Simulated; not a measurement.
# CuO4N4H6, r2SCAN: a self-consistent calculation at fixed positions

Program: an electronic-structure code (development build), plane waves with its own PAW datasets. The cell is a slab in vacuum. It was generated, and needn't be a real material.

## Input

Lengths are in Å, energies in eV and positions fractional. Keys for the starting density, mixing and convergence are left out.

```yaml
crystal:
  lattice:
    - [5.635961, 0.0, 0.0]
    - [1.357256, 6.084395, 0.0]
    - [0.0, 0.0, 16.182504]
  atoms:
    - { symbol: Cu, position: [0.061798, 0.072211, 0.129466], spin: 1.0 }
    - { symbol: O, position: [0.357793, 0.230241, 0.218836] }
    - { symbol: O, position: [0.775453, 0.908775, 0.035644] }
    - { symbol: O, position: [0.867924, 0.741346, 0.225781] }
    - { symbol: O, position: [0.266883, 0.371168, 0.033831] }
    - { symbol: "N", position: [0.929709, 0.939898, 0.235635] }
    - { symbol: "N", position: [0.208227, 0.202047, 0.031784] }
    - { symbol: "N", position: [0.338859, 0.790721, 0.12955] }
    - { symbol: "N", position: [0.796776, 0.329027, 0.135712] }
    - { symbol: H, position: [0.880532, 0.466747, 0.159775] }
    - { symbol: H, position: [0.25542, 0.687573, 0.093941] }
    - { symbol: H, position: [0.642417, 0.313813, 0.165509] }
    - { symbol: H, position: [0.482558, 0.814441, 0.100267] }
    - { symbol: H, position: [0.388087, 0.73403, 0.185979] }
    - { symbol: H, position: [0.747344, 0.39079, 0.068295] }
kpoints:
  mp_grid: { grid: [3, 3, 1], shift: [0.5, 0.5, 0.0] }
magnetization:
  spin_polarized: true
scf:
  occupations: { method: fermi_dirac }
hamiltonian:
  pseudopotentials: { kind: paw }
  xc: r2scan
basis:
  ecutwfc: 500
```

## Result

- Free energy: -10526.3607 eV per cell, -701.7574 eV per atom (its zero depends on the PAW datasets)
- Energy extrapolated to zero smearing: -10526.2938 eV per cell
- Valence electrons: 69
- k-points at the start of the run: 5
- Spin: collinear
- Total spin moment of the cell: about 1.0 μB

Electrons near each atom are the smooth valence density's integral over a sphere (radii in Å: Cu 1.40, O 0.95, N 1.02, H 0.66). The spheres may overlap, only waves up to 11 Å⁻¹ are summed, and the values aren't ionic charges. The spin moments are the program's own, from other spheres that don't overlap.

| Atom | Electrons | Spin moment, μB |
|---|---|---|
| Cu 1 | 18.69 | 0.46 |
| O 2 | 5.22 | 1.21 |
| O 3 | 5.23 | 1.20 |
| O 4 | 5.64 | -0.30 |
| O 5 | 5.99 | -0.20 |
| N 6 | 4.78 | -0.47 |
| N 7 | 5.46 | -0.23 |
| N 8 | 5.52 | 0.02 |
| N 9 | 5.28 | 0.02 |
| H 10 | 0.76 | 0.00 |
| H 11 | 0.89 | 0.00 |
| H 12 | 0.94 | 0.00 |
| H 13 | 1.03 | 0.00 |
| H 14 | 0.98 | 0.00 |
| H 15 | 0.72 | 0.00 |

Long-wave Fourier components of the smooth valence density, as its integral over the cell times exp(-iG·r), in electrons:

| h k l | d, Å | Re | Im |
|---|---|---|---|
| 0 0 1 | 16.183 | 42.2 | -45.2 |
| 0 0 2 | 8.091 | -2.92 | -43.4 |
| 0 1 0 | 6.084 | 19.9 | -9.92 |
| 0 1 1 | 5.695 | 7.45 | -23.5 |
| 0 1 -1 | 5.695 | 15.9 | 5.11 |
| 1 0 0 | 5.501 | 19.1 | -7.95 |
| 0 0 3 | 5.394 | -17.1 | -13.9 |
| 1 0 1 | 5.208 | 7.78 | -22.0 |
| 1 0 -1 | 5.208 | 13.9 | 6.38 |
| 0 1 2 | 4.863 | -10.9 | -19.8 |
| 0 1 -2 | 4.863 | 5.54 | 9.39 |
| 1 1 0 | 4.610 | 4.08 | -4.72 |
| 1 0 2 | 4.549 | -10.4 | -19.3 |
| 1 0 -2 | 4.549 | 3.41 | 9.17 |

This state isn't known to be the ground state.
